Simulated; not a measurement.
# Ba4Bi4Zn2, PBE: a self-consistent calculation at fixed positions

Program: an electronic-structure code (development build), plane waves with its own PAW datasets. The cell is strained, with displaced atoms. It was generated, and needn't be a real material.

## Input

Lengths are in Å, energies in eV and positions fractional. Keys for the starting density, mixing and convergence are left out.

```yaml
crystal:
  lattice:
    - [-0.030529, -0.036732, 6.918581]
    - [7.019625, -3.752065, 3.447306]
    - [6.964218, 3.582968, -3.508996]
  atoms:
    - { symbol: Ba, position: [0.292457, 0.060867, 0.678385] }
    - { symbol: Ba, position: [0.695975, 0.931777, 0.332456] }
    - { symbol: Ba, position: [0.20933, 0.64215, 0.087349] }
    - { symbol: Ba, position: [0.791743, 0.339562, 0.947175] }
    - { symbol: Bi, position: [0.292639, 0.832314, 0.393824] }
    - { symbol: Bi, position: [0.715226, 0.166699, 0.604807] }
    - { symbol: Bi, position: [0.206822, 0.396103, 0.838678] }
    - { symbol: Bi, position: [0.808715, 0.604829, 0.188053] }
    - { symbol: Zn, position: [0.286995, 0.485273, 0.494365] }
    - { symbol: Zn, position: [0.752112, 0.510101, 0.498022] }
kpoints:
  mp_grid: { grid: [4, 3, 3], shift: [0.0, 0.0, 0.5] }
magnetization:
  spin_polarized: false
scf:
  occupations: { method: fermi_dirac }
  lower_state_search: "off"
hamiltonian:
  pseudopotentials: { kind: paw }
  xc: pbe
basis:
  ecutwfc: 420
```

## Result

- Free energy: -80029.3500 eV per cell, -8002.9350 eV per atom (its zero depends on the PAW datasets)
- Energy extrapolated to zero smearing: -80029.3338 eV per cell
- Valence electrons: 124
- k-points at the start of the run: 19
- Spin: not polarised

Electrons near each atom are the smooth valence density's integral over a sphere (radii in Å: Ba 1.40, Bi 1.40, Zn 1.40). The spheres may overlap, only waves up to 11 Å⁻¹ are summed, and the values aren't ionic charges.

| Atom | Electrons |
|---|---|
| Ba 1 | 7.36 |
| Ba 2 | 7.39 |
| Ba 3 | 7.40 |
| Ba 4 | 7.37 |
| Bi 5 | 13.00 |
| Bi 6 | 13.02 |
| Bi 7 | 13.01 |
| Bi 8 | 13.05 |
| Zn 9 | 11.28 |
| Zn 10 | 11.24 |

Long-wave Fourier components of the smooth valence density, as its integral over the cell times exp(-iG·r), in electrons:

| h k l | d, Å | Re | Im |
|---|---|---|---|
| 0 1 1 | 6.990 | 26.6 | 0.57 |
| 0 1 0 | 6.533 | -24.4 | -0.41 |
| 0 0 1 | 6.406 | -23.9 | -2.84 |
| 1 0 -1 | 6.223 | 3.87 | -1.37 |
| 1 1 0 | 6.178 | -2.21 | 0.59 |
| 1 1 -1 | 5.047 | -3.01 | 0.39 |
| 1 0 0 | 4.994 | -1.06 | -0.12 |
| 1 2 0 | 4.112 | 21.8 | -3.59 |
| 1 -1 -1 | 4.108 | 15.9 | -0.21 |
| 1 0 -2 | 4.073 | -23.6 | 1.88 |
| 1 1 1 | 4.020 | -19.3 | 2.61 |
| 0 2 1 | 3.971 | -18.6 | 0.53 |
| 0 1 2 | 3.885 | -20.0 | -4.69 |
| 1 -1 -2 | 3.881 | 4.32 | 0.29 |

This state isn't known to be the ground state.
